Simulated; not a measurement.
# C2H5F, HSE06: a self-consistent calculation at fixed positions

Program: an electronic-structure code (development build), plane waves with its own PAW datasets. The system is an isolated atom, molecule or cluster in a periodic box.

## Input

Lengths are in Å, energies in eV and positions fractional. Keys for the starting density, mixing and convergence are left out.

```yaml
crystal:
  lattice:
    - [12.601228, 0.0, 0.0]
    - [0.0, 12.33759, 0.0]
    - [0.0, 0.0, 11.501733]
  atoms:
    - { symbol: C, position: [0.465901855, 0.442916109, 0.502069864] }
    - { symbol: C, position: [0.524884147, 0.549868119, 0.492900672] }
    - { symbol: H, position: [0.470583191, 0.401277569, 0.420952692] }
    - { symbol: H, position: [0.501591026, 0.392433652, 0.567193853] }
    - { symbol: H, position: [0.384223315, 0.457686423, 0.524163592] }
    - { symbol: H, position: [0.479589004, 0.607566348, 0.447212719] }
    - { symbol: F, position: [0.615776685, 0.535541077, 0.439326423] }
    - { symbol: H, position: [0.537671178, 0.580624838, 0.579047308] }
kpoints:
  mp_grid: { grid: [1, 1, 1], shift: [0, 0, 0] }
magnetization:
  spin_polarized: false
scf:
  occupations: { method: fermi_dirac }
hamiltonian:
  pseudopotentials: { kind: paw }
  xc: hse06
basis:
  ecutwfc: 420
```

## Result

- Free energy: -1390.2493 eV per cell, -173.7812 eV per atom (its zero depends on the PAW datasets)
- Valence electrons: 20
- k-points at the start of the run: 1
- Spin: not polarised

Electrons near each atom are the smooth valence density's integral over a sphere (radii in Å: C 1.06, H 0.66, F 0.96). The spheres may overlap, only waves up to 11 Å⁻¹ are summed, and the values aren't ionic charges.

| Atom | Electrons |
|---|---|
| C 1 | 4.73 |
| C 2 | 5.20 |
| H 3 | 0.91 |
| H 4 | 0.90 |
| H 5 | 0.90 |
| H 6 | 0.95 |
| F 7 | 6.93 |
| H 8 | 0.92 |

Long-wave Fourier components of the smooth valence density, as its integral over the cell times exp(-iG·r), in electrons:

| h k l | d, Å | Re | Im |
|---|---|---|---|
| 1 0 0 | 12.601 | -17.3 | 3.76 |
| 0 1 0 | 12.338 | -18.1 | 1.00 |
| 0 0 1 | 11.502 | -18.5 | -2.52 |
| 1 1 0 | 8.816 | 13.8 | -4.33 |
| 1 -1 0 | 8.816 | 17.4 | -2.99 |
| 1 0 1 | 8.495 | 17.7 | -1.52 |
| 1 0 -1 | 8.495 | 14.4 | -5.21 |
| 0 1 1 | 8.413 | 17.5 | 1.50 |
| 0 1 -1 | 8.413 | 16.2 | -3.31 |
| 1 1 1 | 6.997 | -14.9 | 2.46 |
| 1 1 -1 | 6.997 | -10.8 | 5.32 |
| 1 -1 1 | 6.997 | -17.3 | 0.58 |
| 1 -1 -1 | 6.997 | -15.0 | 4.76 |
| 2 0 0 | 6.301 | 10.7 | -5.20 |

This state isn't known to be the ground state.
